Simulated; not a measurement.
# CNH5, r2SCAN: a self-consistent calculation at fixed positions

Program: an electronic-structure code (development build), plane waves with its own PAW datasets. The system is an isolated atom, molecule or cluster in a periodic box.

## Input

Lengths are in Å, energies in eV and positions fractional. Keys for the starting density, mixing and convergence are left out.

```yaml
crystal:
  lattice:
    - [9.1251, 0.0, 0.0]
    - [0.0, 8.658355, 0.0]
    - [0.0, 0.0, 9.635488]
  atoms:
    - { symbol: C, position: [0.502995161, 0.486123699, 0.571605868] }
    - { symbol: "N", position: [0.512363328, 0.427188891, 0.422886878] }
    - { symbol: H, position: [0.383982603, 0.49725962, 0.595162483] }
    - { symbol: H, position: [0.549283348, 0.404681878, 0.636356799] }
    - { symbol: H, position: [0.55128631, 0.595318122, 0.573380831] }
    - { symbol: H, position: [0.483105796, 0.518231083, 0.363643201] }
    - { symbol: H, position: [0.616017397, 0.411631542, 0.406279129] }
kpoints:
  mp_grid: { grid: [1, 1, 1], shift: [0.0, 0.0, 0.0] }
magnetization:
  spin_polarized: false
scf:
  occupations: { method: gaussian, width: 0.0142 }
  lower_state_search: "off"
hamiltonian:
  pseudopotentials: { kind: paw }
  xc: r2scan
basis:
  ecutwfc: 500
```

## Result

- Free energy: -717.0158 eV per cell, -102.4308 eV per atom (its zero depends on the PAW datasets)
- Energy extrapolated to zero smearing: -717.0158 eV per cell
- Valence electrons: 14
- k-points at the start of the run: 1
- Spin: not polarised

Electrons near each atom are the smooth valence density's integral over a sphere (radii in Å: C 1.06, N 1.02, H 0.66). The spheres may overlap, only waves up to 11 Å⁻¹ are summed, and the values aren't ionic charges.

| Atom | Electrons |
|---|---|
| C 1 | 4.70 |
| N 2 | 5.47 |
| H 3 | 0.86 |
| H 4 | 0.96 |
| H 5 | 0.95 |
| H 6 | 0.99 |
| H 7 | 1.07 |

Long-wave Fourier components of the smooth valence density, as its integral over the cell times exp(-iG·r), in electrons:

| h k l | d, Å | Re | Im |
|---|---|---|---|
| 0 0 1 | 9.636 | -11.4 | -0.20 |
| 1 0 0 | 9.125 | -12.8 | 0.83 |
| 0 1 0 | 8.658 | -12.2 | -2.98 |
| 1 0 1 | 6.625 | 10.8 | -0.42 |
| 1 0 -1 | 6.625 | 10.1 | -0.93 |
| 0 1 1 | 6.440 | 8.98 | 2.43 |
| 0 1 -1 | 6.440 | 10.9 | 2.35 |
| 1 1 0 | 6.281 | 11.5 | 2.12 |
| 1 -1 0 | 6.281 | 10.8 | -3.35 |
| 1 1 1 | 5.262 | -8.83 | -1.97 |
| 1 1 -1 | 5.262 | -9.89 | -1.42 |
| 1 -1 1 | 5.262 | -10.0 | 2.75 |
| 1 -1 -1 | 5.262 | -7.61 | 2.67 |
| 0 0 2 | 4.818 | 5.37 | 0.36 |

This state isn't known to be the ground state.
